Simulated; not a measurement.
# Sm2Rh5Ga9, PBE: a self-consistent calculation at fixed positions

Program: an electronic-structure code (development build), plane waves with its own PAW datasets. The cell is a known structure type with other elements put in, then strained and with its atoms displaced. It was generated, and needn't be a real material.

## Input

Lengths are in Å, energies in eV and positions fractional. Keys for the starting density, mixing and convergence are left out.

```yaml
crystal:
  lattice:
    - [0.083608, 6.349526, 0.067728]
    - [6.219178, 0.083608, -0.054083]
    - [3.21071, 3.142284, -6.847421]
  atoms:
    - { symbol: Sm, position: [0.496008, 0.977889, 0.000346] }
    - { symbol: Sm, position: [0.968817, 0.470368, 0.99705] }
    - { symbol: Rh, position: [0.167358, 0.152888, 0.664967] }
    - { symbol: Rh, position: [0.794683, 0.819772, 0.364213] }
    - { symbol: Rh, position: [0.73952, 0.233219, 0.501553] }
    - { symbol: Rh, position: [0.24212, 0.75931, 0.513685] }
    - { symbol: Rh, position: [0.503563, 0.505104, 0.997383] }
    - { symbol: Ga, position: [0.415125, 0.448194, 0.680976] }
    - { symbol: Ga, position: [0.434693, 0.824927, 0.70774] }
    - { symbol: Ga, position: [0.876967, 0.866346, 0.682524] }
    - { symbol: Ga, position: [0.869764, 0.418403, 0.698721] }
    - { symbol: Ga, position: [0.568548, 0.153442, 0.274305] }
    - { symbol: Ga, position: [0.541207, 0.583948, 0.31335] }
    - { symbol: Ga, position: [0.137914, 0.569462, 0.310027] }
    - { symbol: Ga, position: [0.14108, 0.194034, 0.301871] }
    - { symbol: Ga, position: [0.958644, 0.99398, 0.040289] }
kpoints:
  mp_grid: { grid: [3, 3, 3], shift: [0.0, 0.0, 0.5] }
magnetization:
  spin_polarized: false
scf:
  occupations: { method: fermi_dirac }
  lower_state_search: "off"
hamiltonian:
  pseudopotentials: { kind: paw }
  xc: pbe
basis:
  ecutwfc: 420
```

## Result

- Free energy: -82550.0505 eV per cell, -5159.3782 eV per atom (its zero depends on the PAW datasets)
- Energy extrapolated to zero smearing: -82549.2188 eV per cell
- Valence electrons: 234
- k-points at the start of the run: 14
- Spin: not polarised

Electrons near each atom are the smooth valence density's integral over a sphere (radii in Å: Sm 1.40, Rh 1.40, Ga 1.40). The spheres may overlap, only waves up to 11 Å⁻¹ are summed, and the values aren't ionic charges.

| Atom | Electrons |
|---|---|
| Sm 1 | 13.79 |
| Sm 2 | 13.81 |
| Rh 3 | 16.30 |
| Rh 4 | 16.40 |
| Rh 5 | 16.32 |
| Rh 6 | 16.50 |
| Rh 7 | 16.23 |
| Ga 8 | 12.36 |
| Ga 9 | 12.30 |
| Ga 10 | 12.31 |
| Ga 11 | 12.15 |
| Ga 12 | 12.26 |
| Ga 13 | 12.32 |
| Ga 14 | 12.23 |
| Ga 15 | 12.24 |
| Ga 16 | 12.31 |

Long-wave Fourier components of the smooth valence density, as its integral over the cell times exp(-iG·r), in electrons:

| h k l | d, Å | Re | Im |
|---|---|---|---|
| 0 0 1 | 6.852 | -25.6 | -0.01 |
| 1 0 0 | 5.808 | -3.97 | 2.96 |
| 1 0 1 | 5.712 | 0.32 | 7.61 |
| 0 1 1 | 5.700 | -5.00 | -3.87 |
| 0 1 0 | 5.624 | -3.88 | 1.50 |
| 1 1 1 | 4.502 | 7.94 | 0.02 |
| 1 -1 0 | 4.383 | 4.96 | 14.2 |
| 1 1 0 | 3.767 | 13.1 | -2.76 |
| 1 1 2 | 3.758 | 17.5 | -12.2 |
| 1 0 -1 | 3.747 | -14.1 | 1.24 |
| 1 -1 -1 | 3.739 | 3.44 | 0.94 |
| 0 1 2 | 3.713 | -8.09 | -4.79 |
| 1 0 2 | 3.670 | -10.3 | 3.89 |
| 0 1 -1 | 3.650 | -4.30 | -4.11 |

This state isn't known to be the ground state.
